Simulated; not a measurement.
# O4Cl2Cd2Bi2, r2SCAN with spin-orbit coupling: a self-consistent calculation at fixed positions

Program: an electronic-structure code (development build), plane waves with its own PAW datasets. The cell is strained, with displaced atoms. It was generated, and needn't be a real material.

## Input

Lengths are in Å, energies in eV and positions fractional. Keys for the starting density, mixing and convergence are left out.

```yaml
crystal:
  lattice:
    - [7.146074, -0.070958, -0.104643]
    - [-0.038713, 4.229941, 0.060422]
    - [-1.222437, 0.097982, 6.194192]
  atoms:
    - { symbol: O, position: [0.85483, 0.2426, 0.526494] }
    - { symbol: O, position: [0.134182, 0.757984, 0.486854] }
    - { symbol: O, position: [0.39792, 0.261737, 0.550643] }
    - { symbol: O, position: [0.601976, 0.73046, 0.448366] }
    - { symbol: Cl, position: [0.815145, 0.757623, 0.0279] }
    - { symbol: Cl, position: [0.17401, 0.246685, 0.967993] }
    - { symbol: Cd, position: [0.904581, 0.760406, 0.658523] }
    - { symbol: Cd, position: [0.086384, 0.247198, 0.339188] }
    - { symbol: Bi, position: [0.596252, 0.230633, 0.325123] }
    - { symbol: Bi, position: [0.419628, 0.719706, 0.689871] }
kpoints:
  mp_grid: { grid: [3, 4, 3], shift: [0.5, 0.0, 0.5] }
magnetization:
  noncollinear: true
  spin_orbit: true
scf:
  occupations: { method: fermi_dirac }
hamiltonian:
  pseudopotentials: { kind: paw_fr }
  xc: r2scan
basis:
  ecutwfc: 500
```

## Result

- Free energy: -45717.4809 eV per cell, -4571.7481 eV per atom (its zero depends on the PAW datasets)
- Energy extrapolated to zero smearing: -45717.4809 eV per cell
- Valence electrons: 108
- k-points at the start of the run: 19
- Spin: spinor wavefunctions, with every site's spin moment under 0.01 μB

Electrons near each atom are the smooth valence density's integral over a sphere (radii in Å: O 0.95, Cl 1.28, Cd 1.40, Bi 1.40). The spheres may overlap, only waves up to 11 Å⁻¹ are summed, and the values aren't ionic charges.

| Atom | Electrons |
|---|---|
| O 1 | 5.74 |
| O 2 | 5.67 |
| O 3 | 5.71 |
| O 4 | 5.73 |
| Cl 5 | 6.23 |
| Cl 6 | 6.22 |
| Cd 7 | 18.76 |
| Cd 8 | 18.65 |
| Bi 9 | 12.92 |
| Bi 10 | 12.79 |

Long-wave Fourier components of the smooth valence density, as its integral over the cell times exp(-iG·r), in electrons:

| h k l | d, Å | Re | Im |
|---|---|---|---|
| 1 0 0 | 6.990 | 12.4 | 2.36 |
| 0 0 1 | 6.174 | -39.6 | 0.93 |
| 1 0 -1 | 5.193 | 0.30 | -0.43 |
| 0 1 0 | 4.228 | 0.46 | -0.17 |
| 1 0 1 | 4.214 | -3.86 | -2.28 |
| 1 -1 0 | 3.639 | 15.6 | 2.71 |
| 1 1 0 | 3.597 | -9.84 | 1.00 |
| 0 1 1 | 3.535 | -35.2 | -1.26 |
| 2 0 0 | 3.495 | 15.8 | -0.62 |
| 0 1 -1 | 3.444 | 35.0 | 2.45 |
| 2 0 -1 | 3.355 | 23.8 | 0.19 |
| 1 -1 -1 | 3.333 | -4.17 | -2.88 |
| 1 1 -1 | 3.227 | 3.14 | -3.09 |
| 0 0 2 | 3.087 | 0.90 | 0.30 |

This state isn't known to be the ground state.
